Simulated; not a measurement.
# Sb2Ni4, PBE +U: a self-consistent calculation at fixed positions

Program: an electronic-structure code (development build), plane waves with its own PAW datasets. The cell is a known structure type with other elements put in, at an estimated volume. It was generated, and needn't be a real material.

## Input

Lengths are in Å, energies in eV and positions fractional. Keys for the starting density, mixing and convergence are left out.

```yaml
crystal:
  lattice:
    - [0.0, 4.887481, 0.0]
    - [4.887481, 0.0, 0.0]
    - [2.44374, 2.44374, -4.409497]
  atoms:
    - { symbol: Sb, position: [0.5, 0.5, 0.0] }
    - { symbol: Ni, position: [0.3882, 0.8944, 0.7436], spin: 2.0 }
    - { symbol: Ni, position: [0.1056, 0.1318, 0.2564], spin: 2.0 }
    - { symbol: Ni, position: [0.8682, 0.362, 0.7436], spin: 2.0 }
    - { symbol: Ni, position: [0.638, 0.6118, 0.2564], spin: 2.0 }
    - { symbol: Sb, position: [0.25, 0.75, 0.5] }
kpoints:
  mp_grid: { grid: [4, 4, 4], shift: [0.0, 0.0, 0.0] }
magnetization:
  spin_polarized: true
scf:
  occupations: { method: methfessel_paxton, width: 0.0494 }
hamiltonian:
  pseudopotentials: { kind: paw }
  xc: pbe
  hubbard:
    sites: [{ species: Ni, l: d, u_eff: 5.08 }]
    projectors: all-electron-ortho-atomic
basis:
  ecutwfc: 420
```

## Result

- Free energy: -36309.9856 eV per cell, -6051.6643 eV per atom (its zero depends on the PAW datasets)
- Energy extrapolated to zero smearing: -36309.9854 eV per cell
- Valence electrons: 102
- k-points at the start of the run: 14
- Spin: collinear, with every site's spin moment under 0.01 μB

Electrons near each atom are the smooth valence density's integral over a sphere (radii in Å: Sb 1.40, Ni 1.38). The spheres may overlap, only waves up to 11 Å⁻¹ are summed, and the values aren't ionic charges.

| Atom | Electrons |
|---|---|
| Sb 1 | 14.33 |
| Ni 2 | 18.23 |
| Ni 3 | 18.23 |
| Ni 4 | 18.23 |
| Ni 5 | 18.23 |
| Sb 6 | 14.16 |

Long-wave Fourier components of the smooth valence density, as its integral over the cell times exp(-iG·r), in electrons:

| h k l | d, Å | Re | Im |
|---|---|---|---|
| 0 0 1 | 4.410 | -2.52 | 0.00 |
| 1 0 1 | 4.275 | -10.4 | 7.57 |
| 0 1 0 | 4.275 | -10.4 | 7.57 |
| 0 1 1 | 4.275 | -10.4 | -7.57 |
| 1 0 0 | 4.275 | -10.4 | -7.57 |
| 1 1 1 | 3.456 | -0.34 | 0.00 |
| 1 -1 0 | 3.456 | -0.34 | 0.00 |
| 1 1 2 | 2.720 | 16.3 | 51.9 |
| 1 -1 1 | 2.720 | 16.3 | -51.9 |
| 1 1 0 | 2.720 | 16.3 | -51.9 |
| 1 -1 -1 | 2.720 | 16.3 | 51.9 |
| 0 1 2 | 2.519 | -8.17 | 10.2 |
| 0 1 -1 | 2.519 | -8.17 | -10.2 |
| 1 0 2 | 2.519 | -8.17 | -10.2 |

This state isn't known to be the ground state.
